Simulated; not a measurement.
# S7KP2Ge, r2SCAN: a self-consistent calculation at fixed positions

Program: an electronic-structure code (development build), plane waves with its own PAW datasets. The cell is a known structure type with other elements put in, then strained and with its atoms displaced. It was generated, and needn't be a real material.

## Input

Lengths are in Å, energies in eV and positions fractional. Keys for the starting density, mixing and convergence are left out.

```yaml
crystal:
  lattice:
    - [4.207864, 4.854433, -0.091637]
    - [4.274578, -4.912996, -0.066465]
    - [1.060423, 0.009211, -6.104075]
  atoms:
    - { symbol: S, position: [0.716155, 0.632067, 0.295142] }
    - { symbol: S, position: [0.368464, 0.292428, 0.694205] }
    - { symbol: S, position: [0.892484, 0.510028, 0.82219] }
    - { symbol: S, position: [0.488659, 0.109843, 0.172287] }
    - { symbol: K, position: [0.908217, 0.083213, 0.498241] }
    - { symbol: P, position: [0.963065, 0.637026, 0.089292] }
    - { symbol: P, position: [0.361781, 0.035755, 0.918737] }
    - { symbol: Ge, position: [0.500924, 0.498399, 0.001864] }
    - { symbol: S, position: [0.027338, 0.959823, 0.007378] }
    - { symbol: S, position: [0.187367, 0.530347, 0.249276] }
    - { symbol: S, position: [0.470304, 0.822824, 0.75191] }
kpoints:
  mp_grid: { grid: [3, 3, 3], shift: [0.5, 0.0, 0.0] }
magnetization:
  spin_polarized: false
scf:
  occupations: { method: cold, width: 0.0766 }
  lower_state_search: "off"
hamiltonian:
  pseudopotentials: { kind: paw }
  xc: r2scan
basis:
  ecutwfc: 500
```

## Result

- Free energy: -13709.1054 eV per cell, -1246.2823 eV per atom (its zero depends on the PAW datasets)
- Energy extrapolated to zero smearing: -13709.1047 eV per cell
- Valence electrons: 75
- k-points at the start of the run: 14
- Spin: not polarised

Electrons near each atom are the smooth valence density's integral over a sphere (radii in Å: S 1.32, K 1.40, P 1.39, Ge 1.40). The spheres may overlap, only waves up to 11 Å⁻¹ are summed, and the values aren't ionic charges.

| Atom | Electrons |
|---|---|
| S 1 | 5.63 |
| S 2 | 5.44 |
| S 3 | 5.46 |
| S 4 | 5.55 |
| K 5 | 7.81 |
| P 6 | 5.98 |
| P 7 | 5.84 |
| Ge 8 | 12.76 |
| S 9 | 5.60 |
| S 10 | 5.52 |
| S 11 | 5.53 |

Long-wave Fourier components of the smooth valence density, as its integral over the cell times exp(-iG·r), in electrons:

| h k l | d, Å | Re | Im |
|---|---|---|---|
| 0 1 0 | 6.383 | -8.44 | 0.81 |
| 1 0 0 | 6.293 | -8.52 | -0.25 |
| 0 0 1 | 6.083 | 17.8 | -0.60 |
| 1 -1 0 | 4.883 | 12.0 | -4.71 |
| 0 1 1 | 4.753 | -8.68 | 8.58 |
| 1 0 1 | 4.735 | -8.91 | -8.48 |
| 1 1 0 | 4.165 | 4.15 | 0.88 |
| 0 1 -1 | 4.122 | -13.8 | 1.56 |
| 1 0 -1 | 4.084 | -13.7 | -1.16 |
| 1 -1 1 | 3.818 | 4.77 | -12.4 |
| 1 -1 -1 | 3.798 | 5.18 | -11.3 |
| 1 1 1 | 3.787 | 9.82 | -0.58 |
| 0 2 0 | 3.192 | 17.9 | -8.94 |
| 1 1 -1 | 3.168 | -1.15 | 0.08 |

This state isn't known to be the ground state.
